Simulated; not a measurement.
# Sn4Te4, r2SCAN: a self-consistent calculation at fixed positions

Program: an electronic-structure code (development build), plane waves with its own PAW datasets. The cell is a known structure type with other elements put in, then strained and with its atoms displaced. It was generated, and needn't be a real material.

## Input

Lengths are in Å, energies in eV and positions fractional. Keys for the starting density, mixing and convergence are left out.

```yaml
crystal:
  lattice:
    - [7.82963, -0.117685, -0.144607]
    - [-0.062682, 4.134922, 0.116686]
    - [-0.111816, 0.1694, 6.472056]
  atoms:
    - { symbol: Sn, position: [0.048874, 0.284934, 0.863116] }
    - { symbol: Sn, position: [0.415129, 0.761712, 0.281187] }
    - { symbol: Sn, position: [0.599865, 0.319449, 0.658065] }
    - { symbol: Sn, position: [0.896253, 0.743974, 0.169022] }
    - { symbol: Te, position: [0.133345, 0.175555, 0.350202] }
    - { symbol: Te, position: [0.323516, 0.728578, 0.841439] }
    - { symbol: Te, position: [0.61392, 0.181208, 0.124821] }
    - { symbol: Te, position: [0.907347, 0.778514, 0.717837] }
kpoints:
  mp_grid: { grid: [3, 4, 3], shift: [0.0, 0.5, 0.0] }
magnetization:
  spin_polarized: false
scf:
  occupations: { method: gaussian, width: 0.0674 }
  lower_state_search: "off"
hamiltonian:
  pseudopotentials: { kind: paw }
  xc: r2scan
basis:
  ecutwfc: 500
```

## Result

- Free energy: -52129.9863 eV per cell, -6516.2483 eV per atom (its zero depends on the PAW datasets)
- Energy extrapolated to zero smearing: -52129.9825 eV per cell
- Valence electrons: 120
- k-points at the start of the run: 18
- Spin: not polarised

Electrons near each atom are the smooth valence density's integral over a sphere (radii in Å: Sn 1.40, Te 1.40). The spheres may overlap, only waves up to 11 Å⁻¹ are summed, and the values aren't ionic charges.

| Atom | Electrons |
|---|---|
| Sn 1 | 12.57 |
| Sn 2 | 12.36 |
| Sn 3 | 12.10 |
| Sn 4 | 12.27 |
| Te 5 | 14.18 |
| Te 6 | 14.19 |
| Te 7 | 14.32 |
| Te 8 | 14.43 |

Long-wave Fourier components of the smooth valence density, as its integral over the cell times exp(-iG·r), in electrons:

| h k l | d, Å | Re | Im |
|---|---|---|---|
| 1 0 0 | 7.824 | 5.38 | -1.51 |
| 0 0 1 | 6.462 | 11.3 | 1.09 |
| 1 0 -1 | 5.069 | 2.39 | -5.19 |
| 1 0 1 | 4.900 | -0.77 | 10.2 |
| 0 1 0 | 4.129 | 4.57 | 3.19 |
| 2 0 0 | 3.912 | 16.4 | 0.02 |
| 1 -1 0 | 3.696 | -1.83 | -3.18 |
| 1 1 0 | 3.609 | 6.79 | 2.05 |
| 0 1 1 | 3.567 | -3.27 | -7.77 |
| 2 0 -1 | 3.399 | 6.61 | 5.18 |
| 0 1 -1 | 3.398 | 2.54 | 14.8 |
| 1 -1 -1 | 3.301 | -16.5 | 7.48 |
| 2 0 1 | 3.296 | -4.51 | 5.37 |
| 0 0 2 | 3.231 | -33.6 | 1.38 |

This state isn't known to be the ground state.
